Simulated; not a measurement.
# B2Pd, PBE0: a self-consistent calculation at fixed positions

Program: an electronic-structure code (development build), plane waves with its own PAW datasets. The cell is a known structure type with other elements put in, then strained and with its atoms displaced. It was generated, and needn't be a real material.

## Input

Lengths are in Å, energies in eV and positions fractional. Keys for the starting density, mixing and convergence are left out.

```yaml
crystal:
  lattice:
    - [2.78988, -0.048209, 0.042053]
    - [-1.43669, 2.479174, -0.032393]
    - [0.045418, -0.014175, 2.904924]
  atoms:
    - { symbol: B, position: [0.304386, 0.642136, 0.494048] }
    - { symbol: B, position: [0.682616, 0.333238, 0.511657] }
    - { symbol: Pd, position: [0.987797, 0.985446, 0.005256] }
kpoints:
  mp_grid: { grid: [5, 5, 4], shift: [0, 0, 0] }
magnetization:
  spin_polarized: false
scf:
  occupations: { method: fermi_dirac }
hamiltonian:
  pseudopotentials: { kind: paw }
  xc: pbe0
basis:
  ecutwfc: 420
```

## Result

The hybrid ran on the mesh above. Its free energy and density were then corrected to a 7×7×6 mesh, by adding the change that a PBE run showed between the two meshes.

- Free energy: -7282.8675 eV per cell, -2427.6225 eV per atom (its zero depends on the PAW datasets)
- Valence electrons: 24
- k-points at the start of the run: 51
- Spin: not polarised

Electrons near each atom are the smooth valence density's integral over a sphere (radii in Å: B 1.15, Pd 1.40). The spheres may overlap, only waves up to 11 Å⁻¹ are summed, and the values aren't ionic charges.

| Atom | Electrons |
|---|---|
| B 1 | 4.26 |
| B 2 | 4.26 |
| Pd 3 | 18.66 |

Long-wave Fourier components of the smooth valence density, as its integral over the cell times exp(-iG·r), in electrons:

| h k l | d, Å | Re | Im |
|---|---|---|---|
| 0 0 1 | 2.904 | 8.46 | -0.32 |
| 1 -1 0 | 2.460 | 8.49 | -0.10 |
| 0 1 0 | 2.454 | 8.41 | 0.79 |
| 1 0 0 | 2.389 | 8.69 | 0.69 |
| 1 -1 1 | 1.907 | 7.54 | -0.36 |
| 0 1 -1 | 1.882 | 7.24 | 0.89 |
| 0 1 1 | 1.866 | 7.25 | 0.42 |
| 1 0 1 | 1.865 | 6.85 | 0.30 |
| 1 -1 -1 | 1.849 | 7.04 | 0.11 |
| 1 0 -1 | 1.825 | 6.63 | 0.72 |
| 0 0 2 | 1.452 | 4.25 | -0.27 |
| 1 -2 0 | 1.432 | 3.73 | -0.40 |
| 2 -1 0 | 1.394 | 3.26 | 0.21 |
| 1 1 0 | 1.390 | 3.20 | 0.55 |

This state isn't known to be the ground state.
